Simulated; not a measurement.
# Au8Sb16, BLYP: a self-consistent calculation at fixed positions

Program: an electronic-structure code (development build), plane waves with its own PAW datasets. The cell is strained, with displaced atoms. It was generated, and needn't be a real material.

## Input

Lengths are in Å, energies in eV and positions fractional. Keys for the starting density, mixing and convergence are left out.

```yaml
crystal:
  lattice:
    - [6.675787, 0.089256, -6.678809]
    - [0.043004, 6.703079, -0.046252]
    - [6.637546, -0.003247, 6.640568]
  atoms:
    - { symbol: Au, position: [0.00387, 0.997688, 0.996978] }
    - { symbol: Au, position: [0.498102, 0.999182, 0.498438] }
    - { symbol: Au, position: [0.997673, 0.992165, 0.4999] }
    - { symbol: Au, position: [0.505738, 0.995572, 0.998334] }
    - { symbol: Au, position: [0.252577, 0.500604, 0.251885] }
    - { symbol: Au, position: [0.749628, 0.504962, 0.745537] }
    - { symbol: Au, position: [0.251908, 0.492366, 0.750934] }
    - { symbol: Au, position: [0.745559, 0.496105, 0.250979] }
    - { symbol: Sb, position: [0.000507, 0.371459, 0.371693] }
    - { symbol: Sb, position: [0.495507, 0.38042, 0.874194] }
    - { symbol: Sb, position: [0.126023, 0.62693, 0.009051] }
    - { symbol: Sb, position: [0.630996, 0.623119, 0.495794] }
    - { symbol: Sb, position: [0.123974, 0.120781, 0.752927] }
    - { symbol: Sb, position: [0.624718, 0.126485, 0.255224] }
    - { symbol: Sb, position: [0.252546, 0.876732, 0.372582] }
    - { symbol: Sb, position: [0.744487, 0.867835, 0.874318] }
    - { symbol: Sb, position: [0.994813, 0.630008, 0.630577] }
    - { symbol: Sb, position: [0.497049, 0.614352, 0.1239] }
    - { symbol: Sb, position: [0.37863, 0.382369, 0.501333] }
    - { symbol: Sb, position: [0.87187, 0.379298, 0.999953] }
    - { symbol: Sb, position: [0.373851, 0.871769, 0.755827] }
    - { symbol: Sb, position: [0.880561, 0.865386, 0.247934] }
    - { symbol: Sb, position: [0.251303, 0.129876, 0.128965] }
    - { symbol: Sb, position: [0.74419, 0.117579, 0.626673] }
kpoints:
  mp_grid: { grid: [2, 3, 2], shift: [0.0, 0.0, 0.5] }
magnetization:
  spin_polarized: false
scf:
  occupations: { method: cold, width: 0.0255 }
  lower_state_search: "off"
hamiltonian:
  pseudopotentials: { kind: paw }
  xc: blyp
basis:
  ecutwfc: 420
```

## Result

- Free energy: -209426.4233 eV per cell, -8726.1010 eV per atom (its zero depends on the PAW datasets)
- Energy extrapolated to zero smearing: -209426.4226 eV per cell
- Valence electrons: 392
- k-points at the start of the run: 6
- Spin: not polarised

Electrons near each atom are the smooth valence density's integral over a sphere (radii in Å: Au 1.40, Sb 1.40). The spheres may overlap, only waves up to 11 Å⁻¹ are summed, and the values aren't ionic charges.

| Atom | Electrons |
|---|---|
| Au 1 | 17.99 |
| Au 2 | 18.00 |
| Au 3 | 17.99 |
| Au 4 | 17.99 |
| Au 5 | 18.04 |
| Au 6 | 18.02 |
| Au 7 | 17.99 |
| Au 8 | 18.04 |
| Sb 9 | 13.09 |
| Sb 10 | 13.15 |
| Sb 11 | 13.13 |
| Sb 12 | 13.16 |
| Sb 13 | 13.14 |
| Sb 14 | 13.12 |
| Sb 15 | 13.14 |
| Sb 16 | 13.15 |
| Sb 17 | 13.12 |
| Sb 18 | 13.15 |
| Sb 19 | 13.14 |
| Sb 20 | 13.11 |
| Sb 21 | 13.12 |
| Sb 22 | 13.11 |
| Sb 23 | 13.12 |
| Sb 24 | 13.12 |

Long-wave Fourier components of the smooth valence density, as its integral over the cell times exp(-iG·r), in electrons:

| h k l | d, Å | Re | Im |
|---|---|---|---|
| 1 0 0 | 9.442 | -2.02 | 0.34 |
| 0 0 1 | 9.389 | 0.29 | -0.69 |
| 0 1 0 | 6.702 | -1.85 | 2.83 |
| 1 0 -1 | 6.659 | 1.75 | -1.84 |
| 1 0 1 | 6.656 | -0.77 | -2.14 |
| 1 1 0 | 5.515 | 0.21 | 1.37 |
| 0 1 -1 | 5.457 | 0.63 | -1.41 |
| 0 1 1 | 5.453 | -2.19 | 2.01 |
| 1 -1 0 | 5.417 | 3.78 | -2.60 |
| 1 1 -1 | 4.757 | -0.10 | 0.94 |
| 1 1 1 | 4.753 | 0.26 | -3.01 |
| 2 0 0 | 4.721 | -0.09 | -0.44 |
| 0 0 2 | 4.694 | -2.54 | 1.98 |
| 1 -1 1 | 4.693 | -1.17 | 3.69 |

This state isn't known to be the ground state.
